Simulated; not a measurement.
# Cu3AuCl4O2, a composed functional +U: a self-consistent calculation at fixed positions

Program: an electronic-structure code (development build), plane waves with its own PAW datasets. The cell is a crystal's, with a point defect. It was generated, and needn't be a real material.

## Input

Lengths are in Å, energies in eV and positions fractional. Keys for the starting density, mixing and convergence are left out.

```yaml
crystal:
  lattice:
    - [-3.779012, 5.031836, 0.022128]
    - [3.837945, 0.068232, 4.920623]
    - [3.967867, 5.178819, -0.032534]
  atoms:
    - { symbol: Cu, position: [0.503969, 0.015356, 0.47701] }
    - { symbol: Cu, position: [0.497519, 0.027827, 0.997062] }
    - { symbol: Cu, position: [0.003958, 0.507529, 0.494481] }
    - { symbol: Au, position: [0.484927, 0.476392, 0.51783] }
    - { symbol: Cl, position: [0.32354, 0.6371, 0.925757] }
    - { symbol: Cl, position: [0.931705, 0.849805, 0.31684] }
    - { symbol: Cl, position: [0.666212, 0.341953, 0.06381] }
    - { symbol: Cl, position: [0.063561, 0.131975, 0.708357] }
    - { symbol: O, position: [0.634597, 0.253409, 0.620893] }
    - { symbol: O, position: [0.374503, 0.728308, 0.368116] }
kpoints:
  mp_grid: { grid: [4, 4, 4], shift: [0.0, 0.0, 0.5] }
magnetization:
  spin_polarized: false
scf:
  occupations: { method: gaussian, width: 0.1278 }
  lower_state_search: "off"
hamiltonian:
  pseudopotentials: { kind: paw }
  xc:
    exchange: { pbe: { weight: 1.0, kappa: 1.069, mu: 0.1224 } }
    correlation: lyp
  hubbard:
    projectors: all-electron-ortho-atomic
    sites: [{ species: Cu, l: d, u_eff: 2.91 }]
basis:
  ecutwfc: 420
```

## Result

- Free energy: -38086.2646 eV per cell, -3808.6265 eV per atom (its zero depends on the PAW datasets)
- Energy extrapolated to zero smearing: -38086.2267 eV per cell
- Valence electrons: 116
- k-points at the start of the run: 32
- Spin: not polarised

Electrons near each atom are the smooth valence density's integral over a sphere (radii in Å: Cu 1.40, Au 1.40, Cl 1.28, O 0.95). The spheres may overlap, only waves up to 11 Å⁻¹ are summed, and the values aren't ionic charges.

| Atom | Electrons |
|---|---|
| Cu 1 | 18.35 |
| Cu 2 | 18.59 |
| Cu 3 | 18.69 |
| Au 4 | 18.11 |
| Cl 5 | 6.11 |
| Cl 6 | 6.17 |
| Cl 7 | 6.25 |
| Cl 8 | 6.20 |
| O 9 | 5.64 |
| O 10 | 5.62 |

Eigenvalues of the Hubbard occupation matrices (for one spin):

- Cu 1 3d: 0.86 0.98 0.99 1.00 1.00
- Cu 2 3d: 0.85 0.98 0.99 0.99 1.00
- Cu 3 3d: 0.83 0.98 0.99 1.00 1.00

Long-wave Fourier components of the smooth valence density, as its integral over the cell times exp(-iG·r), in electrons:

| h k l | d, Å | Re | Im |
|---|---|---|---|
| 0 0 1 | 5.334 | -33.9 | -0.60 |
| 0 1 1 | 5.274 | 36.9 | -3.46 |
| 1 0 0 | 5.191 | -35.4 | -1.60 |
| 1 -1 0 | 5.145 | -37.3 | -5.25 |
| 1 0 1 | 5.103 | -1.76 | 0.89 |
| 0 1 0 | 4.948 | 0.68 | -6.11 |
| 1 -1 -1 | 3.871 | 2.94 | -4.73 |
| 1 -1 1 | 3.555 | -0.56 | 3.46 |
| 1 1 1 | 3.549 | 7.11 | 0.53 |
| 0 1 2 | 3.141 | -20.9 | -0.05 |
| 1 0 -1 | 3.070 | -5.08 | -0.17 |
| 2 -1 0 | 3.030 | 25.4 | 1.96 |
| 1 -2 -1 | 3.028 | 0.78 | -5.52 |
| 1 0 2 | 3.015 | -22.9 | -0.95 |

This state isn't known to be the ground state.
